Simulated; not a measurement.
# Ge4Nd4In2, PBE: a self-consistent calculation at fixed positions

Program: an electronic-structure code (development build), plane waves with its own PAW datasets. The cell is a crystal's, with a point defect. It was generated, and needn't be a real material.

## Input

Lengths are in Å, energies in eV and positions fractional. Keys for the starting density, mixing and convergence are left out.

```yaml
crystal:
  lattice:
    - [7.596361, 0.004334, 0.029377]
    - [0.004334, 7.631468, -0.1623]
    - [0.016949, -0.09364, 4.382967]
  atoms:
    - { symbol: Ge, position: [0.400094, 0.907436, 0.002034] }
    - { symbol: Ge, position: [0.15445, 0.407035, 0.990785] }
    - { symbol: Ge, position: [0.631526, 0.130454, 0.97639] }
    - { symbol: Ge, position: [0.84751, 0.627059, 0.012081] }
    - { symbol: Nd, position: [0.186846, 0.658399, 0.475023] }
    - { symbol: Nd, position: [0.353301, 0.138715, 0.500643] }
    - { symbol: In, position: [0.835526, 0.292509, 0.496941] }
    - { symbol: Nd, position: [0.652404, 0.844605, 0.506043] }
    - { symbol: In, position: [0.025497, 0.016673, 0.021494] }
    - { symbol: Nd, position: [0.476859, 0.477562, 0.030351] }
kpoints:
  mp_grid: { grid: [3, 3, 4], shift: [0.0, 0.5, 0.0] }
magnetization:
  spin_polarized: false
scf:
  occupations: { method: fermi_dirac }
  lower_state_search: "off"
hamiltonian:
  pseudopotentials: { kind: paw }
  xc: pbe
basis:
  ecutwfc: 420
```

## Result

- Free energy: -57696.7390 eV per cell, -5769.6739 eV per atom (its zero depends on the PAW datasets)
- Energy extrapolated to zero smearing: -57695.6477 eV per cell
- Valence electrons: 138
- k-points at the start of the run: 19
- Spin: not polarised

Electrons near each atom are the smooth valence density's integral over a sphere (radii in Å: Ge 1.40, Nd 1.40, In 1.40). The spheres may overlap, only waves up to 11 Å⁻¹ are summed, and the values aren't ionic charges.

| Atom | Electrons |
|---|---|
| Ge 1 | 13.19 |
| Ge 2 | 13.06 |
| Ge 3 | 13.12 |
| Ge 4 | 12.77 |
| Nd 5 | 11.54 |
| Nd 6 | 11.65 |
| In 7 | 11.31 |
| Nd 8 | 11.61 |
| In 9 | 11.38 |
| Nd 10 | 11.73 |

Long-wave Fourier components of the smooth valence density, as its integral over the cell times exp(-iG·r), in electrons:

| h k l | d, Å | Re | Im |
|---|---|---|---|
| 0 1 0 | 7.626 | 4.36 | -3.51 |
| 1 0 0 | 7.596 | -8.70 | -2.73 |
| 1 1 0 | 5.386 | -14.3 | 4.07 |
| 1 -1 0 | 5.378 | -15.7 | 3.54 |
| 0 0 1 | 4.380 | 27.1 | -3.04 |
| 0 1 -1 | 3.870 | -5.41 | -3.49 |
| 0 2 0 | 3.813 | 8.88 | -4.80 |
| 1 0 1 | 3.807 | -2.88 | -3.05 |
| 2 0 0 | 3.798 | -3.84 | 1.44 |
| 1 0 -1 | 3.782 | 0.78 | 0.06 |
| 0 1 1 | 3.730 | -0.10 | 1.44 |
| 1 -1 1 | 3.457 | 6.70 | -6.63 |
| 1 1 -1 | 3.440 | -1.35 | 6.44 |
| 1 2 0 | 3.410 | 5.66 | -18.8 |

This state isn't known to be the ground state.
